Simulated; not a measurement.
# SHf, PBE: a self-consistent calculation at fixed positions

Program: an electronic-structure code (development build), plane waves with its own PAW datasets. The system is an isolated atom, molecule or cluster in a periodic box.

## Input

Lengths are in Å, energies in eV and positions fractional. Keys for the starting density, mixing and convergence are left out.

```yaml
crystal:
  lattice:
    - [12.337936, 0.0, 0.0]
    - [0.0, 12.337936, 0.0]
    - [0.0, 0.0, 12.337936]
  atoms:
    - { symbol: S, position: [0.5, 0.5, 0.333244813], spin: 2.0 }
    - { symbol: Hf, position: [0.5, 0.5, 0.666755187] }
kpoints:
  mp_grid: { grid: [1, 1, 1], shift: [0.0, 0.0, 0.0] }
magnetization:
  spin_polarized: true
scf:
  occupations: { method: fermi_dirac }
hamiltonian:
  pseudopotentials: { kind: paw }
  xc: pbe
basis:
  ecutwfc: 420
```

## Result

- Free energy: -16614.9235 eV per cell, -8307.4618 eV per atom (its zero depends on the PAW datasets)
- Energy extrapolated to zero smearing: -16614.8061 eV per cell
- Valence electrons: 32
- k-points at the start of the run: 1 (the crystal's symmetry wasn't imposed)
- Spin: collinear
- Total spin moment of the cell: about 0.0 μB

Electrons near each atom are the smooth valence density's integral over a sphere (radii in Å: S 1.32, Hf 1.40). The spheres may overlap, only waves up to 11 Å⁻¹ are summed, and the values aren't ionic charges. The spin moments are the program's own, from other spheres that don't overlap.

| Atom | Electrons | Spin moment, μB |
|---|---|---|
| S 1 | 4.82 | 1.43 |
| Hf 2 | 23.53 | -1.34 |

Long-wave Fourier components of the smooth valence density, as its integral over the cell times exp(-iG·r), in electrons:

| h k l | d, Å | Re | Im |
|---|---|---|---|
| 0 0 1 | 12.338 | -15.4 | 16.4 |
| 0 1 0 | 12.338 | -30.9 | 0.00 |
| 1 0 0 | 12.338 | -30.9 | 0.00 |
| 0 1 1 | 8.724 | 14.9 | -16.1 |
| 0 1 -1 | 8.724 | 14.9 | 16.1 |
| 1 0 1 | 8.724 | 14.9 | -16.1 |
| 1 0 -1 | 8.724 | 14.9 | 16.1 |
| 1 1 0 | 8.724 | 29.8 | 0.00 |
| 1 -1 0 | 8.724 | 29.9 | 0.00 |
| 1 1 1 | 7.123 | -14.4 | 15.8 |
| 1 1 -1 | 7.123 | -14.4 | -15.8 |
| 1 -1 1 | 7.123 | -14.4 | 15.7 |
| 1 -1 -1 | 7.123 | -14.4 | -15.7 |
| 0 0 2 | 6.169 | -14.0 | -15.4 |

This state isn't known to be the ground state.
